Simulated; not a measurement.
# GaPd, PBE: a self-consistent calculation at fixed positions

Program: an electronic-structure code (development build), plane waves with its own PAW datasets. The system is an isolated atom, molecule or cluster in a periodic box.

## Input

Lengths are in Å, energies in eV and positions fractional. Keys for the starting density, mixing and convergence are left out.

```yaml
crystal:
  lattice:
    - [11.552376, 0.0, 0.0]
    - [0.0, 10.143142, 0.0]
    - [0.0, 0.0, 11.75591]
  atoms:
    - { symbol: Ga, position: [0.403294, 0.142248, 0.672113] }
    - { symbol: Pd, position: [0.414871, 0.975214, 0.508872] }
kpoints:
  mp_grid: { grid: [1, 1, 1], shift: [0.0, 0.0, 0.0] }
magnetization:
  spin_polarized: false
scf:
  occupations: { method: fermi_dirac }
  lower_state_search: "off"
hamiltonian:
  pseudopotentials: { kind: paw }
  xc: pbe
basis:
  ecutwfc: 420
```

## Result

- Free energy: -10752.1411 eV per cell, -5376.0706 eV per atom (its zero depends on the PAW datasets)
- Energy extrapolated to zero smearing: -10752.0715 eV per cell
- Valence electrons: 31
- k-points at the start of the run: 1
- Spin: not polarised

Electrons near each atom are the smooth valence density's integral over a sphere (radii in Å: Ga 1.40, Pd 1.40). The spheres may overlap, only waves up to 11 Å⁻¹ are summed, and the values aren't ionic charges.

| Atom | Electrons |
|---|---|
| Ga 1 | 11.57 |
| Pd 2 | 17.03 |

Long-wave Fourier components of the smooth valence density, as its integral over the cell times exp(-iG·r), in electrons:

| h k l | d, Å | Re | Im |
|---|---|---|---|
| 0 0 1 | 11.756 | -23.4 | 12.0 |
| 1 0 0 | 11.552 | -25.3 | -16.0 |
| 0 1 0 | 10.143 | 24.9 | -6.95 |
| 1 0 1 | 8.240 | 25.9 | 2.28 |
| 1 0 -1 | 8.240 | 12.7 | 21.5 |
| 0 1 1 | 7.680 | -12.1 | 9.35 |
| 0 1 -1 | 7.680 | -28.3 | -5.77 |
| 1 1 0 | 7.622 | -24.5 | -7.29 |
| 1 -1 0 | 7.622 | -16.4 | -18.2 |
| 1 1 1 | 6.396 | 15.5 | -1.74 |
| 1 1 -1 | 6.396 | 20.1 | 19.4 |
| 1 -1 1 | 6.396 | 26.1 | 9.94 |
| 1 -1 -1 | 6.396 | 4.96 | 13.1 |
| 0 0 2 | 5.878 | 9.54 | -11.3 |

This state isn't known to be the ground state.
